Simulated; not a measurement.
# SnHfPd, PBE: a self-consistent calculation at fixed positions

Program: an electronic-structure code (development build), plane waves with its own PAW datasets. The cell is strained, with displaced atoms. It was generated, and needn't be a real material.

## Input

Lengths are in Å, energies in eV and positions fractional. Keys for the starting density, mixing and convergence are left out.

```yaml
crystal:
  lattice:
    - [0.033383, 3.166458, 3.189242]
    - [3.199419, -0.002604, 3.225229]
    - [3.195001, 3.198026, 0.001815]
  atoms:
    - { symbol: Sn, position: [0.491586, 0.517141, 0.492773] }
    - { symbol: Hf, position: [0.020727, 0.98217, 0.00528] }
    - { symbol: Pd, position: [0.233383, 0.262388, 0.275495] }
kpoints:
  mp_grid: { grid: [5, 5, 5], shift: [0.0, 0.0, 0.0] }
magnetization:
  spin_polarized: false
scf:
  occupations: { method: fermi_dirac }
  lower_state_search: "off"
hamiltonian:
  pseudopotentials: { kind: paw }
  xc: pbe
basis:
  ecutwfc: 420
```

## Result

- Free energy: -28720.3833 eV per cell, -9573.4611 eV per atom (its zero depends on the PAW datasets)
- Energy extrapolated to zero smearing: -28720.3795 eV per cell
- Valence electrons: 58
- k-points at the start of the run: 63
- Spin: not polarised

Electrons near each atom are the smooth valence density's integral over a sphere (radii in Å: Sn 1.40, Hf 1.40, Pd 1.40). The spheres may overlap, only waves up to 11 Å⁻¹ are summed, and the values aren't ionic charges.

| Atom | Electrons |
|---|---|
| Sn 1 | 12.42 |
| Hf 2 | 23.88 |
| Pd 3 | 17.59 |

Long-wave Fourier components of the smooth valence density, as the integral over the cell of the density times exp(-iG·r), in electrons:

| h k l | d, Å | Re | Im |
|---|---|---|---|
| 0 1 0 | 3.700 | 8.80 | -10.2 |
| 1 1 1 | 3.696 | 11.7 | 12.4 |
| 0 0 1 | 3.693 | 7.77 | -14.3 |
| 1 0 0 | 3.645 | 11.1 | -16.3 |
| 1 1 0 | 3.206 | 14.4 | -1.12 |
| 1 0 1 | 3.183 | 14.1 | -1.41 |
| 0 1 1 | 3.180 | 14.6 | 3.76 |
| 1 2 1 | 2.271 | 28.4 | -1.71 |
| 0 1 -1 | 2.271 | 28.4 | 1.79 |
| 1 1 2 | 2.260 | 28.1 | -3.46 |
| 2 1 1 | 2.247 | 28.2 | -2.48 |
| 1 0 -1 | 2.244 | 28.0 | 0.96 |
| 1 -1 0 | 2.240 | 27.6 | -0.78 |
| 1 2 0 | 1.941 | 7.09 | 8.82 |

This state isn't known to be the ground state.
